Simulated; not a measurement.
# Nb2Cu4Se8K2, r2SCAN: a self-consistent calculation at fixed positions

Program: an electronic-structure code (development build), plane waves with its own PAW datasets. The cell is strained, with displaced atoms. It was generated, and needn't be a real material.

## Input

Lengths are in Å, energies in eV and positions fractional. Keys for the starting density, mixing and convergence are left out.

```yaml
crystal:
  lattice:
    - [-7.590499, 0.065386, -0.041172]
    - [0.030498, 0.01208, 5.606847]
    - [-0.065109, 9.3441, 2.823466]
  atoms:
    - { symbol: Nb, position: [0.768242, 0.437874, 0.216082] }
    - { symbol: Nb, position: [0.217685, 0.59994, 0.763036] }
    - { symbol: Cu, position: [0.029747, 0.507787, 0.007539] }
    - { symbol: Cu, position: [0.480324, 0.456673, 0.998991] }
    - { symbol: Se, position: [0.743101, 0.751526, 0.014001] }
    - { symbol: Se, position: [0.240452, 0.806282, 0.976212] }
    - { symbol: K, position: [0.784687, 0.920469, 0.612296] }
    - { symbol: K, position: [0.268983, 0.625476, 0.364339] }
    - { symbol: Se, position: [0.743699, 0.531929, 0.453076] }
    - { symbol: Se, position: [0.253995, 0.966223, 0.56861] }
    - { symbol: Cu, position: [0.720842, 0.853208, 0.215292] }
    - { symbol: Cu, position: [0.281314, 0.148144, 0.788386] }
    - { symbol: Se, position: [0.998174, 0.118885, 0.221381] }
    - { symbol: Se, position: [0.980821, 0.359332, 0.780952] }
    - { symbol: Se, position: [0.485862, 0.161675, 0.191661] }
    - { symbol: Se, position: [0.506559, 0.387419, 0.781439] }
kpoints:
  mp_grid: { grid: [3, 4, 2], shift: [0.0, 0.5, 0.0] }
magnetization:
  spin_polarized: false
scf:
  occupations: { method: gaussian, width: 0.0838 }
  lower_state_search: "off"
hamiltonian:
  pseudopotentials: { kind: paw }
  xc: r2scan
basis:
  ecutwfc: 500
```

## Result

- Free energy: -82572.0944 eV per cell, -5160.7559 eV per atom (its zero depends on the PAW datasets)
- Energy extrapolated to zero smearing: -82572.0944 eV per cell
- Valence electrons: 248
- k-points at the start of the run: 12
- Spin: not polarised

Electrons near each atom are the smooth valence density's integral over a sphere (radii in Å: Nb 1.40, Cu 1.40, Se 1.40, K 1.40). The spheres may overlap, only waves up to 11 Å⁻¹ are summed, and the values aren't ionic charges.

| Atom | Electrons |
|---|---|
| Nb 1 | 11.57 |
| Nb 2 | 11.71 |
| Cu 3 | 18.69 |
| Cu 4 | 18.91 |
| Se 5 | 15.45 |
| Se 6 | 15.26 |
| K 7 | 7.81 |
| K 8 | 7.81 |
| Se 9 | 15.09 |
| Se 10 | 15.15 |
| Cu 11 | 18.94 |
| Cu 12 | 19.01 |
| Se 13 | 15.08 |
| Se 14 | 15.32 |
| Se 15 | 15.29 |
| Se 16 | 15.36 |

Long-wave Fourier components of the smooth valence density, as its integral over the cell times exp(-iG·r), in electrons:

| h k l | d, Å | Re | Im |
|---|---|---|---|
| 0 0 1 | 9.337 | 52.9 | 2.04 |
| 1 0 0 | 7.589 | -3.41 | -4.32 |
| 1 0 1 | 5.940 | 50.9 | -4.82 |
| 1 0 -1 | 5.840 | -57.6 | -6.51 |
| 0 1 1 | 5.376 | -10.4 | -15.1 |
| 0 1 0 | 5.363 | -26.6 | -1.84 |
| 0 0 2 | 4.668 | -15.8 | -7.66 |
| 1 -1 0 | 4.412 | 16.1 | -25.0 |
| 1 -1 -1 | 4.399 | -7.25 | 12.9 |
| 1 1 1 | 4.376 | -7.63 | 26.1 |
| 1 1 0 | 4.348 | -16.0 | -11.1 |
| 0 1 2 | 4.175 | -24.6 | 19.5 |
| 0 1 -1 | 4.157 | -41.8 | 16.7 |
| 1 0 2 | 4.007 | 18.7 | -1.43 |

This state isn't known to be the ground state.
